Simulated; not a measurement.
# Na4I2Cl2, PBE: a self-consistent calculation at fixed positions

Program: an electronic-structure code (development build), plane waves with its own PAW datasets. The cell is a known structure type with other elements put in, at an estimated volume. It was generated, and needn't be a real material.

## Input

Lengths are in Å, energies in eV and positions fractional. Keys for the starting density, mixing and convergence are left out.

```yaml
crystal:
  lattice:
    - [7.229556, 0.0, 0.0]
    - [0.0, 4.433634, 0.0]
    - [4.0e-05, 0.0, 7.475162]
  atoms:
    - { symbol: Na, position: [0.53302, 0.0, 0.74363] }
    - { symbol: Na, position: [0.99824, 0.5, 0.75634] }
    - { symbol: Na, position: [0.53302, 0.0, 0.25638] }
    - { symbol: Na, position: [0.99824, 0.5, 0.24366] }
    - { symbol: I, position: [0.17386, 0.0, 0.5] }
    - { symbol: I, position: [0.357, 0.5, 0.0] }
    - { symbol: Cl, position: [0.68091, 0.5, 0.5] }
    - { symbol: Cl, position: [0.85072, 0.0, 0.0] }
kpoints:
  mp_grid: { grid: [3, 4, 3], shift: [0.0, 0.0, 0.5] }
magnetization:
  spin_polarized: false
scf:
  occupations: { method: fermi_dirac }
  lower_state_search: "off"
hamiltonian:
  pseudopotentials: { kind: paw }
  xc: pbe
basis:
  ecutwfc: 420
```

## Result

- Free energy: -23142.4318 eV per cell, -2892.8040 eV per atom (its zero depends on the PAW datasets)
- Energy extrapolated to zero smearing: -23142.4318 eV per cell
- Valence electrons: 84
- k-points at the start of the run: 15
- Spin: not polarised

Electrons near each atom are the smooth valence density's integral over a sphere (radii in Å: Na 1.40, I 1.40, Cl 1.28). The spheres may overlap, only waves up to 11 Å⁻¹ are summed, and the values aren't ionic charges.

| Atom | Electrons |
|---|---|
| Na 1 | 8.17 |
| Na 2 | 8.17 |
| Na 3 | 8.17 |
| Na 4 | 8.17 |
| I 5 | 15.16 |
| I 6 | 15.16 |
| Cl 7 | 6.20 |
| Cl 8 | 6.20 |

Long-wave Fourier components of the smooth valence density, as its integral over the cell times exp(-iG·r), in electrons:

| h k l | d, Å | Re | Im |
|---|---|---|---|
| 1 0 0 | 7.230 | -1.07 | -11.4 |
| 1 0 1 | 5.197 | -8.29 | 0.79 |
| 1 0 -1 | 5.197 | -8.29 | 0.79 |
| 0 1 1 | 3.813 | -16.0 | 0.00 |
| 0 1 -1 | 3.813 | -16.0 | 0.00 |
| 1 1 0 | 3.780 | -10.6 | 1.06 |
| 1 -1 0 | 3.780 | -10.6 | 1.06 |
| 0 0 2 | 3.738 | 4.70 | 0.00 |
| 2 0 0 | 3.615 | 13.6 | -2.71 |
| 1 1 1 | 3.373 | 2.51 | 25.6 |
| 1 -1 1 | 3.373 | 2.51 | 25.6 |
| 1 1 -1 | 3.373 | 2.51 | 25.6 |
| 1 -1 -1 | 3.373 | 2.51 | 25.6 |
| 1 0 2 | 3.320 | -1.39 | -14.4 |

This state isn't known to be the ground state.
